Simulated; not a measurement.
# LuSe, HSE06: a self-consistent calculation at fixed positions

Program: an electronic-structure code (development build), plane waves with its own PAW datasets. The cell is a known structure type with other elements put in, at an estimated volume. It was generated, and needn't be a real material.

## Input

Lengths are in Å, energies in eV and positions fractional. Keys for the starting density, mixing and convergence are left out.

```yaml
crystal:
  lattice:
    - [0.0, 2.822618, 2.822618]
    - [2.822618, 0.0, 2.822618]
    - [2.822618, 2.822618, 0.0]
  atoms:
    - { symbol: Lu, position: [0.0, 0.0, 0.0] }
    - { symbol: Se, position: [0.5, 0.5, 0.5] }
kpoints:
  mp_grid: { grid: [3, 3, 3], shift: [0, 0, 0] }
magnetization:
  spin_polarized: false
scf:
  occupations: { method: fermi_dirac, width: 0.0554 }
hamiltonian:
  pseudopotentials: { kind: paw }
  xc: hse06
basis:
  ecutwfc: 420
```

## Result

The hybrid ran on the mesh above. Its free energy and density were then corrected to a 6×6×6 mesh, by adding the change that a PBE run showed between the two meshes.

- Free energy: -20206.0749 eV per cell, -10103.0375 eV per atom (its zero depends on the PAW datasets)
- Valence electrons: 41
- k-points at the start of the run: 4
- Spin: not polarised

Electrons near each atom are the smooth valence density's integral over a sphere (radii in Å: Lu 1.40, Se 1.40). The spheres may overlap, only waves up to 11 Å⁻¹ are summed, and the values aren't ionic charges.

| Atom | Electrons |
|---|---|
| Lu 1 | 22.88 |
| Se 2 | 15.25 |

Long-wave Fourier components of the smooth valence density, as its integral over the cell times exp(-iG·r), in electrons:

| h k l | d, Å | Re | Im |
|---|---|---|---|
| 0 1 0 | 3.259 | 6.48 | 0.00 |
| 1 0 0 | 3.259 | 6.48 | 0.00 |
| 0 0 1 | 3.259 | 6.48 | 0.00 |
| 1 1 1 | 3.259 | 6.48 | 0.00 |
| 0 1 1 | 2.823 | 27.0 | 0.00 |
| 1 0 1 | 2.823 | 27.0 | 0.00 |
| 1 1 0 | 2.823 | 27.0 | 0.00 |
| 1 -1 0 | 1.996 | 20.3 | 0.00 |
| 0 1 -1 | 1.996 | 20.3 | 0.00 |
| 1 0 -1 | 1.996 | 20.3 | 0.00 |
| 1 1 2 | 1.996 | 20.3 | 0.00 |
| 1 2 1 | 1.996 | 20.3 | 0.00 |
| 2 1 1 | 1.996 | 20.3 | 0.00 |
| 1 -1 1 | 1.702 | 3.92 | 0.00 |

This state isn't known to be the ground state.
